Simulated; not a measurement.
# TlSc3B, PBE: a self-consistent calculation at fixed positions

Program: an electronic-structure code (development build), plane waves with its own PAW datasets. The cell is strained, with displaced atoms. It was generated, and needn't be a real material.

## Input

Lengths are in Å, energies in eV and positions fractional. Keys for the starting density, mixing and convergence are left out.

```yaml
crystal:
  lattice:
    - [4.408432, 0.00442, -0.0208]
    - [0.00442, 4.429393, 0.031427]
    - [-0.0208, 0.031427, 4.497561]
  atoms:
    - { symbol: Tl, position: [0.008667, 0.985038, 0.989442] }
    - { symbol: Sc, position: [0.014874, 0.484571, 0.495719] }
    - { symbol: Sc, position: [0.498828, 0.015463, 0.504798] }
    - { symbol: Sc, position: [0.483208, 0.497003, 0.997605] }
    - { symbol: B, position: [0.511079, 0.504694, 0.521199] }
kpoints:
  mp_grid: { grid: [4, 4, 4], shift: [0.5, 0.0, 0.5] }
magnetization:
  spin_polarized: false
scf:
  occupations: { method: fermi_dirac }
  lower_state_search: "off"
hamiltonian:
  pseudopotentials: { kind: paw }
  xc: pbe
basis:
  ecutwfc: 420
```

## Result

- Free energy: -18008.4900 eV per cell, -3601.6980 eV per atom (its zero depends on the PAW datasets)
- Energy extrapolated to zero smearing: -18008.4254 eV per cell
- Valence electrons: 49
- k-points at the start of the run: 32
- Spin: not polarised

Electrons near each atom are the smooth valence density's integral over a sphere (radii in Å: Tl 1.40, Sc 1.40, B 1.15). The spheres may overlap, only waves up to 11 Å⁻¹ are summed, and the values aren't ionic charges.

| Atom | Electrons |
|---|---|
| Tl 1 | 11.52 |
| Sc 2 | 9.84 |
| Sc 3 | 9.83 |
| Sc 4 | 9.81 |
| B 5 | 3.18 |

Long-wave Fourier components of the smooth valence density, as its integral over the cell times exp(-iG·r), in electrons:

| h k l | d, Å | Re | Im |
|---|---|---|---|
| 0 0 1 | 4.497 | -1.01 | 1.14 |
| 0 1 0 | 4.429 | -1.06 | -0.80 |
| 1 0 0 | 4.408 | -1.01 | -2.07 |
| 0 1 1 | 3.178 | 2.36 | 2.33 |
| 1 0 -1 | 3.163 | 2.45 | -0.30 |
| 0 1 -1 | 3.134 | 2.38 | 1.28 |
| 1 0 1 | 3.133 | 2.42 | -0.75 |
| 1 1 0 | 3.128 | 2.35 | 1.53 |
| 1 -1 0 | 3.121 | 2.42 | -0.03 |
| 1 -1 -1 | 2.584 | 20.8 | -1.38 |
| 1 1 1 | 2.572 | 20.9 | 1.12 |
| 1 1 -1 | 2.564 | 20.9 | -0.08 |
| 1 -1 1 | 2.545 | 20.7 | -0.18 |
| 0 0 2 | 2.248 | 19.5 | 0.45 |

This state isn't known to be the ground state.
